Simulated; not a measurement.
# Al2LuGe2, a composed functional: a self-consistent calculation at fixed positions

Program: an electronic-structure code (development build), plane waves with its own PAW datasets. The cell is a known structure type with other elements put in, at an estimated volume, with no exact symmetry. It was generated, and needn't be a real material.

## Input

Lengths are in Å, energies in eV and positions fractional. Keys for the starting density, mixing and convergence are left out.

```yaml
crystal:
  lattice:
    - [4.16165179, 0.00017241, 0.00046045]
    - [-2.0806763, 3.60435366, 0.00018154]
    - [0.00073124, 0.00075558, 6.61811]
  atoms:
    - { symbol: Al, position: [0.314792, 0.694336, 0.612879] }
    - { symbol: Al, position: [0.684163, 0.318618, 0.362859] }
    - { symbol: Lu, position: [0.956449, 0.982844, 0.005738] }
    - { symbol: Ge, position: [0.288496, 0.672107, 0.237462] }
    - { symbol: Ge, position: [0.679512, 0.32928, 0.748801] }
kpoints:
  mp_grid: { grid: [5, 5, 3], shift: [0.0, 0.0, 0.0] }
magnetization:
  spin_polarized: false
scf:
  occupations: { method: fermi_dirac }
  lower_state_search: "off"
hamiltonian:
  pseudopotentials: { kind: paw }
  xc: { exchange: { rpbe: 0.77, rpw86: 0.23 }, correlation: lda }
basis:
  ecutwfc: 420
```

## Result

- Free energy: -24636.8891 eV per cell, -4927.3778 eV per atom (its zero depends on the PAW datasets)
- Energy extrapolated to zero smearing: -24636.8615 eV per cell
- Valence electrons: 59
- k-points at the start of the run: 38
- Spin: not polarised

Electrons near each atom are the smooth valence density's integral over a sphere (radii in Å: Al 1.40, Lu 1.40, Ge 1.40). The spheres may overlap, only waves up to 11 Å⁻¹ are summed, and the values aren't ionic charges.

| Atom | Electrons |
|---|---|
| Al 1 | 2.23 |
| Al 2 | 2.28 |
| Lu 3 | 22.89 |
| Ge 4 | 13.42 |
| Ge 5 | 13.32 |

Long-wave Fourier components of the smooth valence density, as its integral over the cell times exp(-iG·r), in electrons:

| h k l | d, Å | Re | Im |
|---|---|---|---|
| 0 0 1 | 6.618 | 20.6 | -1.02 |
| 0 1 0 | 3.604 | 7.86 | 2.11 |
| 1 0 0 | 3.604 | 10.3 | 4.40 |
| 1 -1 0 | 3.604 | 2.94 | 1.56 |
| 0 0 2 | 3.309 | -2.52 | -3.11 |
| 1 0 1 | 3.166 | -0.66 | 1.51 |
| 0 1 1 | 3.166 | 34.6 | 1.93 |
| 1 -1 1 | 3.165 | 31.9 | 4.43 |
| 0 1 -1 | 3.165 | 0.62 | 3.28 |
| 1 -1 -1 | 3.165 | 3.26 | 2.56 |
| 1 0 -1 | 3.165 | 35.1 | 6.55 |
| 1 0 2 | 2.438 | 18.9 | 3.80 |
| 0 1 2 | 2.438 | 24.2 | 1.28 |
| 1 -1 2 | 2.438 | 27.0 | 3.73 |

This state isn't known to be the ground state.
